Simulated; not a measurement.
# K2SAg6, PBE: a self-consistent calculation at fixed positions

Program: an electronic-structure code (development build), plane waves with its own PAW datasets. The cell is a known structure type with other elements put in, at an estimated volume. It was generated, and needn't be a real material.

## Input

Lengths are in Å, energies in eV and positions fractional. Keys for the starting density, mixing and convergence are left out.

```yaml
crystal:
  lattice:
    - [0.0, 4.606407, 4.606407]
    - [4.606407, 0.0, 4.606407]
    - [4.606407, 4.606407, 0.0]
  atoms:
    - { symbol: K, position: [0.25, 0.25, 0.25] }
    - { symbol: K, position: [0.75, 0.75, 0.75] }
    - { symbol: S, position: [0.0, 0.0, 0.0] }
    - { symbol: Ag, position: [0.757, 0.243, 0.243] }
    - { symbol: Ag, position: [0.243, 0.757, 0.243] }
    - { symbol: Ag, position: [0.243, 0.757, 0.757] }
    - { symbol: Ag, position: [0.757, 0.243, 0.757] }
    - { symbol: Ag, position: [0.243, 0.243, 0.757] }
    - { symbol: Ag, position: [0.757, 0.757, 0.243] }
kpoints:
  mp_grid: { grid: [4, 4, 4], shift: [0.0, 0.0, 0.0] }
magnetization:
  spin_polarized: false
scf:
  occupations: { method: fermi_dirac }
  lower_state_search: "off"
hamiltonian:
  pseudopotentials: { kind: paw }
  xc: pbe
basis:
  ecutwfc: 420
```

## Result

- Free energy: -49516.3914 eV per cell, -5501.8213 eV per atom (its zero depends on the PAW datasets)
- Energy extrapolated to zero smearing: -49516.2816 eV per cell
- Valence electrons: 138
- k-points at the start of the run: 8
- Spin: not polarised

Electrons near each atom are the smooth valence density's integral over a sphere (radii in Å: K 1.40, S 1.32, Ag 1.40). The spheres may overlap, only waves up to 11 Å⁻¹ are summed, and the values aren't ionic charges.

| Atom | Electrons |
|---|---|
| K 1 | 7.93 |
| K 2 | 7.93 |
| S 3 | 6.23 |
| Ag 4 | 18.12 |
| Ag 5 | 18.12 |
| Ag 6 | 18.12 |
| Ag 7 | 18.12 |
| Ag 8 | 18.12 |
| Ag 9 | 18.12 |

Long-wave Fourier components of the smooth valence density, as its integral over the cell times exp(-iG·r), in electrons:

| h k l | d, Å | Re | Im |
|---|---|---|---|
| 0 0 1 | 5.319 | 8.81 | 0.00 |
| 0 1 0 | 5.319 | 8.81 | 0.00 |
| 1 0 0 | 5.319 | 8.81 | 0.00 |
| 1 1 1 | 5.319 | 8.81 | 0.00 |
| 0 1 1 | 4.606 | 22.4 | 0.00 |
| 1 0 1 | 4.606 | 22.4 | 0.00 |
| 1 1 0 | 4.606 | 22.4 | 0.00 |
| 1 1 2 | 3.257 | -12.7 | 0.00 |
| 1 -1 0 | 3.257 | -12.7 | 0.00 |
| 0 1 -1 | 3.257 | -12.7 | 0.00 |
| 1 0 -1 | 3.257 | -12.7 | 0.00 |
| 1 2 1 | 3.257 | -12.7 | 0.00 |
| 2 1 1 | 3.257 | -12.7 | 0.00 |
| 0 1 2 | 2.778 | 1.19 | 0.00 |

This state isn't known to be the ground state.
